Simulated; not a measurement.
# Na6O5Sb, BLYP: a self-consistent calculation at fixed positions

Program: an electronic-structure code (development build), plane waves with its own PAW datasets. The cell is a known structure type with other elements put in, at an estimated volume. It was generated, and needn't be a real material.

## Input

Lengths are in Å, energies in eV and positions fractional. Keys for the starting density, mixing and convergence are left out.

```yaml
crystal:
  lattice:
    - [0.0, 0.0, 5.505331]
    - [3.825932, -3.825932, 2.752666]
    - [3.825932, 3.825932, -2.752666]
  atoms:
    - { symbol: Na, position: [0.283, 0.0, 0.586] }
    - { symbol: Na, position: [0.283, 0.414, 0.0] }
    - { symbol: Na, position: [0.697, 0.0, 0.414] }
    - { symbol: Na, position: [0.697, 0.586, 0.0] }
    - { symbol: O, position: [0.0, 0.272, 0.272] }
    - { symbol: O, position: [0.272, 0.728, 0.272] }
    - { symbol: O, position: [0.0, 0.728, 0.728] }
    - { symbol: O, position: [0.728, 0.272, 0.728] }
    - { symbol: O, position: [0.45, 0.0, 0.0] }
    - { symbol: Na, position: [0.75, 0.5, 0.5] }
    - { symbol: Na, position: [0.25, 0.5, 0.5] }
    - { symbol: Sb, position: [0.06, 0.0, 0.0] }
kpoints:
  mp_grid: { grid: [4, 4, 4], shift: [0.0, 0.5, 0.5] }
magnetization:
  spin_polarized: false
scf:
  occupations: { method: fermi_dirac }
  lower_state_search: "off"
hamiltonian:
  pseudopotentials: { kind: paw }
  xc: blyp
basis:
  ecutwfc: 420
```

## Result

- Free energy: -18288.6089 eV per cell, -1524.0507 eV per atom (its zero depends on the PAW datasets)
- Energy extrapolated to zero smearing: -18288.5705 eV per cell
- Valence electrons: 99
- k-points at the start of the run: 11
- Spin: not polarised

Electrons near each atom are the smooth valence density's integral over a sphere (radii in Å: Na 1.40, O 0.95, Sb 1.40). The spheres may overlap, only waves up to 11 Å⁻¹ are summed, and the values aren't ionic charges.

| Atom | Electrons |
|---|---|
| Na 1 | 8.52 |
| Na 2 | 8.52 |
| Na 3 | 8.52 |
| Na 4 | 8.52 |
| O 5 | 5.67 |
| O 6 | 5.67 |
| O 7 | 5.67 |
| O 8 | 5.67 |
| O 9 | 5.63 |
| Na 10 | 8.68 |
| Na 11 | 8.68 |
| Sb 12 | 13.26 |

Long-wave Fourier components of the smooth valence density, as its integral over the cell times exp(-iG·r), in electrons:

| h k l | d, Å | Re | Im |
|---|---|---|---|
| 0 1 0 | 5.411 | 1.09 | 0.00 |
| 0 0 1 | 5.411 | 1.09 | 0.00 |
| 1 1 0 | 4.469 | 6.61 | -6.30 |
| 1 0 0 | 4.469 | 6.61 | -6.30 |
| 1 0 -1 | 4.469 | 6.61 | -6.30 |
| 1 1 -1 | 4.469 | 6.61 | -6.30 |
| 0 1 1 | 3.826 | 5.60 | 0.00 |
| 0 1 -1 | 3.826 | 5.60 | 0.00 |
| 1 1 1 | 2.906 | -0.30 | -4.14 |
| 1 2 0 | 2.906 | -0.30 | -4.14 |
| 1 -1 -1 | 2.906 | -0.30 | -4.14 |
| 1 0 1 | 2.906 | -0.30 | -4.14 |
| 1 0 -2 | 2.906 | -0.30 | -4.14 |
| 1 1 -2 | 2.906 | -0.30 | -4.14 |

This state isn't known to be the ground state.
